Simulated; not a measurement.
# Cs2Tb2Cd2Te5B, r2SCAN: a self-consistent calculation at fixed positions

Program: an electronic-structure code (development build), plane waves with its own PAW datasets. The cell is a crystal's, with a point defect. It was generated, and needn't be a real material.

## Input

Lengths are in Å, energies in eV and positions fractional. Keys for the starting density, mixing and convergence are left out.

```yaml
crystal:
  lattice:
    - [4.427433, 0.031304, 0.0854]
    - [2.155298, -8.073066, 0.210174]
    - [-0.223784, 0.235165, -11.528143]
  atoms:
    - { symbol: Cs, position: [0.789141, 0.495735, 0.250624] }
    - { symbol: Cs, position: [0.232835, 0.491057, 0.727844] }
    - { symbol: Tb, position: [0.899284, 0.012429, 0.491422] }
    - { symbol: Tb, position: [0.016843, 0.020974, 0.996614] }
    - { symbol: Cd, position: [0.462742, 0.098856, 0.253517] }
    - { symbol: Cd, position: [0.586795, 0.925366, 0.765243] }
    - { symbol: Te, position: [0.347815, 0.218686, 0.457267] }
    - { symbol: Te, position: [0.595667, 0.746992, 0.981118] }
    - { symbol: Te, position: [0.632071, 0.753467, 0.56628] }
    - { symbol: Te, position: [0.436373, 0.259787, 0.04962] }
    - { symbol: Te, position: [0.098382, 0.871524, 0.246381] }
    - { symbol: B, position: [0.977954, 0.110958, 0.769223] }
kpoints:
  mp_grid: { grid: [4, 3, 2], shift: [0.5, 0.0, 0.5] }
magnetization:
  spin_polarized: false
scf:
  occupations: { method: fermi_dirac }
  lower_state_search: standard
hamiltonian:
  pseudopotentials: { kind: paw }
  xc: r2scan
basis:
  ecutwfc: 500
```

## Result

- Free energy: -82948.9168 eV per cell, -6912.4097 eV per atom (its zero depends on the PAW datasets)
- Energy extrapolated to zero smearing: -82948.7435 eV per cell
- Valence electrons: 179
- k-points at the start of the run: 12
- Spin: not polarised

Electrons near each atom are the smooth valence density's integral over a sphere (radii in Å: Cs 1.40, Tb 1.40, Cd 1.40, Te 1.40, B 1.15). The spheres may overlap, only waves up to 11 Å⁻¹ are summed, and the values aren't ionic charges.

| Atom | Electrons |
|---|---|
| Cs 1 | 6.70 |
| Cs 2 | 6.69 |
| Tb 3 | 16.90 |
| Tb 4 | 16.78 |
| Cd 5 | 18.91 |
| Cd 6 | 18.75 |
| Te 7 | 14.43 |
| Te 8 | 14.16 |
| Te 9 | 14.25 |
| Te 10 | 14.26 |
| Te 11 | 14.22 |
| B 12 | 2.14 |

Long-wave Fourier components of the smooth valence density, as its integral over the cell times exp(-iG·r), in electrons:

| h k l | d, Å | Re | Im |
|---|---|---|---|
| 0 0 1 | 11.514 | 2.04 | -14.0 |
| 0 1 0 | 8.083 | 65.7 | 2.60 |
| 0 1 -1 | 6.749 | 20.8 | 8.62 |
| 0 1 1 | 6.490 | -23.5 | -6.00 |
| 0 0 2 | 5.757 | 14.0 | -3.06 |
| 0 1 -2 | 4.784 | -1.84 | -17.0 |
| 0 1 2 | 4.600 | 8.23 | 0.41 |
| 1 0 0 | 4.285 | -26.4 | 5.91 |
| 1 1 0 | 4.251 | -24.1 | 11.1 |
| 1 1 -1 | 4.052 | 1.27 | 3.35 |
| 1 0 -1 | 4.051 | 13.3 | 1.22 |
| 0 2 0 | 4.042 | 4.96 | -0.47 |
| 1 0 1 | 3.981 | -21.3 | -10.7 |
| 1 1 1 | 3.926 | 17.4 | -19.2 |

This state isn't known to be the ground state.
